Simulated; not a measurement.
# Rb2F7TeAu2, PBE: a self-consistent calculation at fixed positions

Program: an electronic-structure code (development build), plane waves with its own PAW datasets. The cell is a crystal's, with a point defect. It was generated, and needn't be a real material.

## Input

Lengths are in Å, energies in eV and positions fractional. Keys for the starting density, mixing and convergence are left out.

```yaml
crystal:
  lattice:
    - [-0.074265, 6.579167, -0.013904]
    - [6.66043, -0.074265, -0.034394]
    - [3.326057, 3.265781, -6.237772]
  atoms:
    - { symbol: Rb, position: [0.26073, 0.24613, 0.526333] }
    - { symbol: Rb, position: [0.721851, 0.739259, 0.5251] }
    - { symbol: F, position: [0.791918, 0.293081, 0.758556] }
    - { symbol: F, position: [0.293521, 0.451376, 0.757183] }
    - { symbol: F, position: [0.446241, 0.91557, 0.798287] }
    - { symbol: F, position: [0.958355, 0.777186, 0.790004] }
    - { symbol: Te, position: [0.689605, 0.544064, 0.23678] }
    - { symbol: F, position: [0.250854, 0.734857, 0.208639] }
    - { symbol: F, position: [0.047975, 0.202642, 0.206291] }
    - { symbol: F, position: [0.570522, 0.116227, 0.211542] }
    - { symbol: Au, position: [0.466071, 0.947899, 0.010445] }
    - { symbol: Au, position: [0.007564, 0.49014, 0.979047] }
kpoints:
  mp_grid: { grid: [3, 3, 3], shift: [0.0, 0.5, 0.0] }
magnetization:
  spin_polarized: false
scf:
  occupations: { method: fermi_dirac }
  lower_state_search: "off"
hamiltonian:
  pseudopotentials: { kind: paw }
  xc: pbe
basis:
  ecutwfc: 420
```

## Result

- Free energy: -45464.2998 eV per cell, -3788.6916 eV per atom (its zero depends on the PAW datasets)
- Energy extrapolated to zero smearing: -45464.2102 eV per cell
- Valence electrons: 121
- k-points at the start of the run: 14
- Spin: not polarised

Electrons near each atom are the smooth valence density's integral over a sphere (radii in Å: Rb 1.40, F 0.96, Te 1.40, Au 1.40). The spheres may overlap, only waves up to 11 Å⁻¹ are summed, and the values aren't ionic charges.

| Atom | Electrons |
|---|---|
| Rb 1 | 7.51 |
| Rb 2 | 7.47 |
| F 3 | 6.58 |
| F 4 | 6.67 |
| F 5 | 6.77 |
| F 6 | 6.65 |
| Te 7 | 14.19 |
| F 8 | 7.02 |
| F 9 | 6.61 |
| F 10 | 6.56 |
| Au 11 | 18.86 |
| Au 12 | 17.96 |

Long-wave Fourier components of the smooth valence density, as its integral over the cell times exp(-iG·r), in electrons:

| h k l | d, Å | Re | Im |
|---|---|---|---|
| 0 0 1 | 6.213 | 29.4 | -3.46 |
| 0 1 1 | 5.895 | 0.59 | 7.63 |
| 0 1 0 | 5.844 | -9.26 | 4.91 |
| 1 0 1 | 5.824 | 8.93 | 3.11 |
| 1 0 0 | 5.803 | -5.92 | 2.27 |
| 1 -1 0 | 4.733 | -25.4 | -1.57 |
| 1 1 1 | 4.628 | -32.7 | -14.6 |
| 1 -1 -1 | 3.773 | -34.0 | 6.20 |
| 1 -1 1 | 3.757 | -45.9 | -1.24 |
| 1 1 2 | 3.730 | -43.6 | -4.58 |
| 1 1 0 | 3.693 | -29.9 | -14.6 |
| 0 1 2 | 3.534 | 2.31 | 0.65 |
| 1 0 2 | 3.512 | 1.26 | -3.24 |
| 0 1 -1 | 3.501 | 2.80 | 3.81 |

This state isn't known to be the ground state.
